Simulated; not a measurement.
# Ba2Hg4, PBE: a self-consistent calculation at fixed positions

Program: an electronic-structure code (development build), plane waves with its own PAW datasets. The cell is a known structure type with other elements put in, at an estimated volume. It was generated, and needn't be a real material.

## Input

Lengths are in Å, energies in eV and positions fractional. Keys for the starting density, mixing and convergence are left out.

```yaml
crystal:
  lattice:
    - [3.710492, 0.0, 0.0]
    - [-1.855246, 3.213384, 0.0]
    - [0.0, 0.0, 14.435038]
  atoms:
    - { symbol: Ba, position: [0.33333, 0.66667, 0.25] }
    - { symbol: Ba, position: [0.66666, 0.33333, 0.75] }
    - { symbol: Hg, position: [0.33333, 0.66667, 0.629] }
    - { symbol: Hg, position: [0.66666, 0.33333, 0.129] }
    - { symbol: Hg, position: [0.33333, 0.66667, 0.871] }
    - { symbol: Hg, position: [0.66667, 0.33334, 0.371] }
kpoints:
  mp_grid: { grid: [6, 6, 2], shift: [0.0, 0.0, 0.0] }
magnetization:
  spin_polarized: false
scf:
  occupations: { method: fermi_dirac }
  lower_state_search: "off"
hamiltonian:
  pseudopotentials: { kind: paw }
  xc: pbe
basis:
  ecutwfc: 420
```

## Result

- Free energy: -67145.3931 eV per cell, -11190.8989 eV per atom (its zero depends on the PAW datasets)
- Energy extrapolated to zero smearing: -67145.3060 eV per cell
- Valence electrons: 100
- k-points at the start of the run: 14
- Spin: not polarised

Electrons near each atom are the smooth valence density's integral over a sphere (radii in Å: Ba 1.40, Hg 1.40). The spheres may overlap, only waves up to 11 Å⁻¹ are summed, and the values aren't ionic charges.

| Atom | Electrons |
|---|---|
| Ba 1 | 7.85 |
| Ba 2 | 7.85 |
| Hg 3 | 18.78 |
| Hg 4 | 18.78 |
| Hg 5 | 18.78 |
| Hg 6 | 18.78 |

Long-wave Fourier components of the smooth valence density, as its integral over the cell times exp(-iG·r), in electrons:

| h k l | d, Å | Re | Im |
|---|---|---|---|
| 0 0 2 | 7.218 | -19.8 | 0.00 |
| 0 0 4 | 3.609 | -47.5 | 0.00 |
| 0 1 0 | 3.213 | -30.2 | 0.00 |
| 1 0 0 | 3.213 | -30.2 | 0.00 |
| 1 -1 0 | 3.213 | -30.2 | 0.00 |
| 0 1 1 | 3.137 | -26.2 | 0.00 |
| 0 1 -1 | 3.137 | 26.2 | 0.00 |
| 1 0 1 | 3.137 | 26.2 | 0.00 |
| 1 0 -1 | 3.137 | -26.2 | 0.00 |
| 1 -1 1 | 3.137 | -26.2 | 0.00 |
| 1 -1 -1 | 3.137 | 26.2 | 0.00 |
| 0 1 2 | 2.936 | 4.72 | 0.00 |
| 0 1 -2 | 2.936 | 4.72 | 0.00 |
| 1 0 2 | 2.936 | 4.72 | 0.00 |

This state isn't known to be the ground state.
